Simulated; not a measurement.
# Ag3Ni3Te6, PBE: a self-consistent calculation at fixed positions

Program: an electronic-structure code (development build), plane waves with its own PAW datasets. The cell is a known structure type with other elements put in, then strained and with its atoms displaced. It was generated, and needn't be a real material.

## Input

Lengths are in Å, energies in eV and positions fractional. Keys for the starting density, mixing and convergence are left out.

```yaml
crystal:
  lattice:
    - [3.881729, 6.602974, -0.013464]
    - [-3.726307, 6.513241, -0.007185]
    - [-0.004701, -0.008926, 5.773927]
  atoms:
    - { symbol: Ag, position: [0.002454, 0.004066, 0.99533] }
    - { symbol: Ni, position: [0.493984, 0.508876, 0.502619] }
    - { symbol: Ni, position: [1.0e-05, 0.501375, 0.492186] }
    - { symbol: Ni, position: [0.500586, 0.998158, 0.498287] }
    - { symbol: Te, position: [0.164305, 0.678341, 0.740094] }
    - { symbol: Te, position: [0.159771, 0.16684, 0.741016] }
    - { symbol: Te, position: [0.665795, 0.166284, 0.75007] }
    - { symbol: Te, position: [0.835376, 0.323939, 0.246107] }
    - { symbol: Te, position: [0.335341, 0.831893, 0.249032] }
    - { symbol: Te, position: [0.842086, 0.835272, 0.256691] }
    - { symbol: Ag, position: [0.328979, 0.339177, 0.263448] }
    - { symbol: Ag, position: [0.673457, 0.658257, 0.756765] }
kpoints:
  mp_grid: { grid: [3, 3, 3], shift: [0.5, 0.0, 0.0] }
magnetization:
  spin_polarized: false
scf:
  occupations: { method: fermi_dirac }
  lower_state_search: "off"
hamiltonian:
  pseudopotentials: { kind: paw }
  xc: pbe
basis:
  ecutwfc: 420
```

## Result

- Free energy: -82167.5802 eV per cell, -6847.2983 eV per atom (its zero depends on the PAW datasets)
- Energy extrapolated to zero smearing: -82167.4386 eV per cell
- Valence electrons: 207
- k-points at the start of the run: 14
- Spin: not polarised

Electrons near each atom are the smooth valence density's integral over a sphere (radii in Å: Ag 1.40, Ni 1.38, Te 1.40). The spheres may overlap, only waves up to 11 Å⁻¹ are summed, and the values aren't ionic charges.

| Atom | Electrons |
|---|---|
| Ag 1 | 18.58 |
| Ni 2 | 17.59 |
| Ni 3 | 17.60 |
| Ni 4 | 17.54 |
| Te 5 | 14.09 |
| Te 6 | 14.09 |
| Te 7 | 14.07 |
| Te 8 | 14.08 |
| Te 9 | 14.08 |
| Te 10 | 14.08 |
| Ag 11 | 17.97 |
| Ag 12 | 17.94 |

Long-wave Fourier components of the smooth valence density, as its integral over the cell times exp(-iG·r), in electrons:

| h k l | d, Å | Re | Im |
|---|---|---|---|
| 1 0 0 | 6.648 | -0.56 | -0.74 |
| 1 1 0 | 6.557 | -0.20 | -0.91 |
| 0 1 0 | 6.513 | -2.56 | 0.76 |
| 0 0 1 | 5.774 | -35.3 | -0.20 |
| 1 0 -1 | 4.366 | 37.4 | 3.28 |
| 1 0 1 | 4.353 | 23.3 | 2.75 |
| 1 1 -1 | 4.340 | 24.3 | -4.28 |
| 1 1 1 | 4.327 | 38.6 | -1.41 |
| 0 1 -1 | 4.321 | 36.6 | -1.35 |
| 0 1 1 | 4.320 | 24.9 | 0.05 |
| 2 1 0 | 3.829 | 6.41 | -0.81 |
| 1 -1 0 | 3.803 | 6.22 | 1.24 |
| 1 2 0 | 3.752 | 6.49 | 0.73 |
| 2 0 0 | 3.324 | 13.2 | 0.94 |

This state isn't known to be the ground state.
